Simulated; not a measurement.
# La3Sn7, PBE: a self-consistent calculation at fixed positions

Program: an electronic-structure code (development build), plane waves with its own PAW datasets. The cell is strained, with displaced atoms. It was generated, and needn't be a real material.

## Input

Lengths are in Å, energies in eV and positions fractional. Keys for the starting density, mixing and convergence are left out.

```yaml
crystal:
  lattice:
    - [4.527449, 0.001632, -0.011991]
    - [2.259071, -12.936261, 0.065943]
    - [0.012223, 0.025715, -4.648185]
  atoms:
    - { symbol: La, position: [0.948839, 0.01348, 0.024646] }
    - { symbol: La, position: [0.286869, 0.613836, 0.023916] }
    - { symbol: La, position: [0.800156, 0.367074, 0.967489] }
    - { symbol: Sn, position: [0.539472, 0.014863, 0.421633] }
    - { symbol: Sn, position: [0.370769, 0.193545, 0.969361] }
    - { symbol: Sn, position: [0.603698, 0.801087, 0.010097] }
    - { symbol: Sn, position: [0.094464, 0.784574, 0.489904] }
    - { symbol: Sn, position: [0.848157, 0.17187, 0.54612] }
    - { symbol: Sn, position: [0.31435, 0.432075, 0.569277] }
    - { symbol: Sn, position: [0.79183, 0.544323, 0.457194] }
kpoints:
  mp_grid: { grid: [4, 2, 4], shift: [0.0, 0.5, 0.5] }
magnetization:
  spin_polarized: false
scf:
  occupations: { method: fermi_dirac }
  lower_state_search: "off"
hamiltonian:
  pseudopotentials: { kind: paw }
  xc: pbe
basis:
  ecutwfc: 420
```

## Result

- Free energy: -60922.1177 eV per cell, -6092.2118 eV per atom (its zero depends on the PAW datasets)
- Energy extrapolated to zero smearing: -60922.0309 eV per cell
- Valence electrons: 131
- k-points at the start of the run: 16
- Spin: not polarised

Electrons near each atom are the smooth valence density's integral over a sphere (radii in Å: La 1.40, Sn 1.40). The spheres may overlap, only waves up to 11 Å⁻¹ are summed, and the values aren't ionic charges.

| Atom | Electrons |
|---|---|
| La 1 | 8.46 |
| La 2 | 8.33 |
| La 3 | 8.35 |
| Sn 4 | 12.45 |
| Sn 5 | 12.33 |
| Sn 6 | 12.22 |
| Sn 7 | 12.18 |
| Sn 8 | 12.40 |
| Sn 9 | 12.49 |
| Sn 10 | 12.46 |

Long-wave Fourier components of the smooth valence density, as the integral over the cell of the density times exp(-iG·r), in electrons:

| h k l | d, Å | Re | Im |
|---|---|---|---|
| 0 1 0 | 12.937 | 1.95 | -3.46 |
| 0 2 0 | 6.468 | 2.31 | -6.58 |
| 0 0 1 | 4.648 | -9.16 | -0.36 |
| 1 0 0 | 4.460 | -5.73 | 6.59 |
| 1 1 0 | 4.459 | -0.86 | 8.93 |
| 0 1 -1 | 4.390 | -3.14 | 5.64 |
| 0 1 1 | 4.359 | 15.9 | -5.88 |
| 0 3 0 | 4.312 | -19.4 | -13.4 |
| 1 -1 0 | 4.010 | -5.47 | 3.70 |
| 1 2 0 | 4.008 | -1.55 | 4.34 |
| 0 2 -1 | 3.795 | -14.2 | 9.18 |
| 0 2 1 | 3.755 | -20.7 | -4.81 |
| 1 -2 0 | 3.409 | -6.99 | 7.67 |
| 1 3 0 | 3.406 | -7.61 | -1.51 |

This state isn't known to be the ground state.
